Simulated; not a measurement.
# Ga2Sc6, PBE: a self-consistent calculation at fixed positions

Program: an electronic-structure code (development build), plane waves with its own PAW datasets. The cell is a known structure type with other elements put in, at an estimated volume. It was generated, and needn't be a real material.

## Input

Lengths are in Å, energies in eV and positions fractional. Keys for the starting density, mixing and convergence are left out.

```yaml
crystal:
  lattice:
    - [5.359013, 0.0, 0.0]
    - [0.0, 5.359013, 0.0]
    - [0.0, 0.0, 5.359013]
  atoms:
    - { symbol: Ga, position: [0.0, 0.0, 0.0] }
    - { symbol: Ga, position: [0.5, 0.5, 0.5] }
    - { symbol: Sc, position: [0.25, 0.0, 0.5] }
    - { symbol: Sc, position: [0.5, 0.75, 0.0] }
    - { symbol: Sc, position: [0.75, 0.0, 0.5] }
    - { symbol: Sc, position: [0.5, 0.25, 0.0] }
    - { symbol: Sc, position: [0.0, 0.5, 0.75] }
    - { symbol: Sc, position: [0.0, 0.5, 0.25] }
kpoints:
  mp_grid: { grid: [4, 4, 4], shift: [0.5, 0.5, 0.5] }
magnetization:
  spin_polarized: false
scf:
  occupations: { method: gaussian, width: 0.0111 }
  lower_state_search: "off"
hamiltonian:
  pseudopotentials: { kind: paw }
  xc: pbe
basis:
  ecutwfc: 420
```

## Result

- Free energy: -20382.7474 eV per cell, -2547.8434 eV per atom (its zero depends on the PAW datasets)
- Energy extrapolated to zero smearing: -20382.7463 eV per cell
- Valence electrons: 92
- k-points at the start of the run: 4
- Spin: not polarised

Electrons near each atom are the smooth valence density's integral over a sphere (radii in Å: Ga 1.40, Sc 1.40). The spheres may overlap, only waves up to 11 Å⁻¹ are summed, and the values aren't ionic charges.

| Atom | Electrons |
|---|---|
| Ga 1 | 12.20 |
| Ga 2 | 12.20 |
| Sc 3 | 9.72 |
| Sc 4 | 9.72 |
| Sc 5 | 9.72 |
| Sc 6 | 9.72 |
| Sc 7 | 9.72 |
| Sc 8 | 9.72 |

Long-wave Fourier components of the smooth valence density, as its integral over the cell times exp(-iG·r), in electrons:

| h k l | d, Å | Re | Im |
|---|---|---|---|
| 0 1 1 | 3.789 | 5.36 | 0.00 |
| 0 1 -1 | 3.789 | 5.36 | 0.00 |
| 1 0 1 | 3.789 | 5.36 | 0.00 |
| 1 0 -1 | 3.789 | 5.36 | 0.00 |
| 1 1 0 | 3.789 | 5.36 | 0.00 |
| 1 -1 0 | 3.789 | 5.36 | 0.00 |
| 0 0 2 | 2.679 | 28.6 | 0.00 |
| 0 2 0 | 2.679 | 28.6 | 0.00 |
| 2 0 0 | 2.679 | 28.6 | 0.00 |
| 0 1 2 | 2.397 | 20.3 | 0.00 |
| 0 1 -2 | 2.397 | 20.3 | 0.00 |
| 0 2 1 | 2.397 | -20.3 | 0.00 |
| 0 2 -1 | 2.397 | -20.3 | 0.00 |
| 1 0 2 | 2.397 | -20.3 | 0.00 |

This state isn't known to be the ground state.
